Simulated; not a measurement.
# Th2Ga4, PBE: a self-consistent calculation at fixed positions

Program: an electronic-structure code (development build), plane waves with its own PAW datasets. The cell matches entry 1523840 of the Crystallography Open Database, at 1.046 times its volume per atom.

## Input

Lengths are in Å, energies in eV and positions fractional. Keys for the starting density, mixing and convergence are left out.

```yaml
crystal:
  lattice:
    - [0.0, 4.301394, 0.0]
    - [4.301394, 0.0, 0.0]
    - [2.150697, 2.150697, -7.446478]
  atoms:
    - { symbol: Th, position: [0.0, 0.0, 0.0] }
    - { symbol: Th, position: [0.75, 0.25, 0.5] }
    - { symbol: Ga, position: [0.413, 0.413, 0.174] }
    - { symbol: Ga, position: [0.163, 0.663, 0.674] }
    - { symbol: Ga, position: [0.337, 0.837, 0.326] }
    - { symbol: Ga, position: [0.587, 0.587, 0.826] }
kpoints:
  mp_grid: { grid: [4, 4, 3], shift: [0.0, 0.0, 0.5] }
magnetization:
  spin_polarized: false
scf:
  occupations: { method: fermi_dirac }
  lower_state_search: "off"
hamiltonian:
  pseudopotentials: { kind: paw }
  xc: pbe
basis:
  ecutwfc: 420
```

## Result

- Free energy: -41603.0930 eV per cell, -6933.8488 eV per atom (its zero depends on the PAW datasets)
- Energy extrapolated to zero smearing: -41603.0499 eV per cell
- Valence electrons: 76
- k-points at the start of the run: 17
- Spin: not polarised

Electrons near each atom are the smooth valence density's integral over a sphere (radii in Å: Th 1.40, Ga 1.40). The spheres may overlap, only waves up to 11 Å⁻¹ are summed, and the values aren't ionic charges.

| Atom | Electrons |
|---|---|
| Th 1 | 8.46 |
| Th 2 | 8.46 |
| Ga 3 | 12.27 |
| Ga 4 | 12.27 |
| Ga 5 | 12.27 |
| Ga 6 | 12.27 |

Long-wave Fourier components of the smooth valence density, as its integral over the cell times exp(-iG·r), in electrons:

| h k l | d, Å | Re | Im |
|---|---|---|---|
| 0 1 0 | 4.133 | -11.7 | 11.7 |
| 0 1 1 | 4.133 | -11.7 | -11.7 |
| 1 0 0 | 4.133 | -11.7 | -11.7 |
| 1 0 1 | 4.133 | -11.7 | 11.7 |
| 0 0 2 | 3.723 | -12.6 | 0.00 |
| 0 1 2 | 3.251 | 5.61 | -5.61 |
| 0 1 -1 | 3.251 | 5.61 | 5.61 |
| 1 0 2 | 3.251 | 5.61 | 5.61 |
| 1 0 -1 | 3.251 | 5.61 | -5.61 |
| 1 1 0 | 2.816 | 22.5 | 0.00 |
| 1 1 2 | 2.816 | 22.5 | 0.00 |
| 1 -1 1 | 2.816 | 22.5 | 0.00 |
| 1 -1 -1 | 2.816 | 22.5 | 0.00 |
| 0 1 3 | 2.449 | 17.0 | 17.0 |

This state isn't known to be the ground state.
